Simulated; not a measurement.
# N6B2, PBE: a self-consistent calculation at fixed positions

Program: an electronic-structure code (development build), plane waves with its own PAW datasets. The cell is a known structure type with other elements put in, then strained and with its atoms displaced. It was generated, and needn't be a real material.

## Input

Lengths are in Å, energies in eV and positions fractional. Keys for the starting density, mixing and convergence are left out.

```yaml
crystal:
  lattice:
    - [4.328125, 0.042414, 0.03434]
    - [-2.127331, 3.64405, -0.074811]
    - [0.036795, -0.071316, 4.712071]
  atoms:
    - { symbol: "N", position: [0.302902, 0.951217, 0.248195] }
    - { symbol: "N", position: [0.295435, 0.324137, 0.746788] }
    - { symbol: "N", position: [0.013866, 0.332177, 0.24707] }
    - { symbol: "N", position: [0.61127, 0.969707, 0.733064] }
    - { symbol: "N", position: [0.696114, 0.678613, 0.265766] }
    - { symbol: "N", position: [0.986052, 0.665601, 0.742174] }
    - { symbol: B, position: [0.353294, 0.669091, 0.267107] }
    - { symbol: B, position: [0.677532, 0.342373, 0.767615] }
kpoints:
  mp_grid: { grid: [5, 5, 4], shift: [0.5, 0.5, 0.5] }
magnetization:
  spin_polarized: false
scf:
  occupations: { method: fermi_dirac, width: 0.0333 }
  lower_state_search: "off"
hamiltonian:
  pseudopotentials: { kind: paw }
  xc: pbe
total_charge: 2
basis:
  ecutwfc: 420
```

## Result

- Free energy: -2603.5081 eV per cell, -325.4385 eV per atom (its zero depends on the PAW datasets)
- Energy extrapolated to zero smearing: -2603.4930 eV per cell
- Valence electrons: 34
- k-points at the start of the run: 50
- Spin: not polarised

Electrons near each atom are the smooth valence density's integral over a sphere (radii in Å: N 1.02, B 1.15). The spheres may overlap, only waves up to 11 Å⁻¹ are summed, and the values aren't ionic charges.

| Atom | Electrons |
|---|---|
| N 1 | 4.49 |
| N 2 | 4.13 |
| N 3 | 4.29 |
| N 4 | 4.32 |
| N 5 | 4.29 |
| N 6 | 4.45 |
| B 7 | 4.61 |
| B 8 | 4.08 |

Long-wave Fourier components of the smooth valence density, as its integral over the cell times exp(-iG·r), in electrons:

| h k l | d, Å | Re | Im |
|---|---|---|---|
| 0 0 1 | 4.710 | -1.01 | -0.06 |
| 1 0 0 | 3.759 | -0.61 | -1.02 |
| 1 -1 0 | 3.693 | -1.87 | 0.24 |
| 0 1 0 | 3.663 | -1.39 | 1.92 |
| 1 -1 1 | 2.949 | 1.85 | -0.57 |
| 1 0 -1 | 2.941 | 2.02 | 0.59 |
| 0 1 -1 | 2.936 | -2.60 | -0.54 |
| 1 0 1 | 2.935 | -1.44 | -1.17 |
| 1 -1 -1 | 2.866 | -2.05 | 0.01 |
| 0 1 1 | 2.849 | 2.36 | -0.79 |
| 0 0 2 | 2.355 | -16.1 | -0.22 |
| 2 -1 0 | 2.163 | -2.19 | -0.64 |
| 1 1 0 | 2.146 | -6.18 | -1.44 |
| 1 -2 0 | 2.109 | -6.20 | 0.54 |

This state isn't known to be the ground state.
